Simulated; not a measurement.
# K4O5Cs2Yb2, PBE: a self-consistent calculation at fixed positions

Program: an electronic-structure code (development build), plane waves with its own PAW datasets. The cell is a known structure type with other elements put in, at an estimated volume. It was generated, and needn't be a real material.

## Input

Lengths are in Å, energies in eV and positions fractional. Keys for the starting density, mixing and convergence are left out.

```yaml
crystal:
  lattice:
    - [3.666666, 5.901186, 0.0]
    - [3.666666, -5.901186, 0.0]
    - [0.222778, 0.0, -7.250088]
  atoms:
    - { symbol: K, position: [0.7781, 0.2219, 0.0] }
    - { symbol: K, position: [0.2219, 0.7781, 0.0] }
    - { symbol: O, position: [0.5715, 0.8597, 0.7742] }
    - { symbol: O, position: [0.1403, 0.4285, 0.2258] }
    - { symbol: O, position: [0.4285, 0.1403, 0.2258] }
    - { symbol: O, position: [0.8597, 0.5715, 0.7742] }
    - { symbol: Cs, position: [0.3285, 0.3285, 0.8064] }
    - { symbol: Cs, position: [0.6715, 0.6715, 0.1936] }
    - { symbol: Yb, position: [0.1931, 0.1931, 0.3183] }
    - { symbol: Yb, position: [0.8069, 0.8069, 0.6817] }
    - { symbol: O, position: [0.0, 0.0, 0.5] }
    - { symbol: K, position: [0.2455, 0.7545, 0.5] }
    - { symbol: K, position: [0.7545, 0.2455, 0.5] }
kpoints:
  mp_grid: { grid: [3, 3, 3], shift: [0.5, 0.5, 0.0] }
magnetization:
  spin_polarized: false
scf:
  occupations: { method: cold, width: 0.1182 }
  lower_state_search: "off"
hamiltonian:
  pseudopotentials: { kind: paw }
  xc: pbe
basis:
  ecutwfc: 420
```

## Result

- Free energy: -47924.5738 eV per cell, -3686.5057 eV per atom (its zero depends on the PAW datasets)
- Energy extrapolated to zero smearing: -47924.6352 eV per cell
- Valence electrons: 132
- k-points at the start of the run: 10
- Spin: not polarised

Electrons near each atom are the smooth valence density's integral over a sphere (radii in Å: K 1.40, O 0.95, Cs 1.40, Yb 1.40). The spheres may overlap, only waves up to 11 Å⁻¹ are summed, and the values aren't ionic charges.

| Atom | Electrons |
|---|---|
| K 1 | 7.88 |
| K 2 | 7.88 |
| O 3 | 5.64 |
| O 4 | 5.64 |
| O 5 | 5.64 |
| O 6 | 5.64 |
| Cs 7 | 6.70 |
| Cs 8 | 6.70 |
| Yb 9 | 23.08 |
| Yb 10 | 23.08 |
| O 11 | 5.85 |
| K 12 | 7.85 |
| K 13 | 7.85 |

Long-wave Fourier components of the smooth valence density, as its integral over the cell times exp(-iG·r), in electrons:

| h k l | d, Å | Re | Im |
|---|---|---|---|
| 0 0 1 | 7.250 | -15.6 | 0.00 |
| 0 1 0 | 6.227 | 14.5 | 0.00 |
| 1 0 0 | 6.227 | 14.5 | 0.00 |
| 1 -1 0 | 5.901 | 26.8 | 0.00 |
| 0 1 1 | 4.786 | -50.4 | 0.00 |
| 1 0 1 | 4.786 | -50.4 | 0.00 |
| 0 1 -1 | 4.664 | 26.9 | 0.00 |
| 1 0 -1 | 4.664 | 26.9 | 0.00 |
| 1 -1 1 | 4.577 | -18.4 | 0.00 |
| 1 -1 -1 | 4.577 | -18.4 | 0.00 |
| 1 1 0 | 3.665 | -22.1 | 0.00 |
| 0 0 2 | 3.625 | -21.0 | 0.00 |
| 1 -2 0 | 3.466 | 11.0 | 0.00 |
| 2 -1 0 | 3.466 | 11.0 | 0.00 |

This state isn't known to be the ground state.
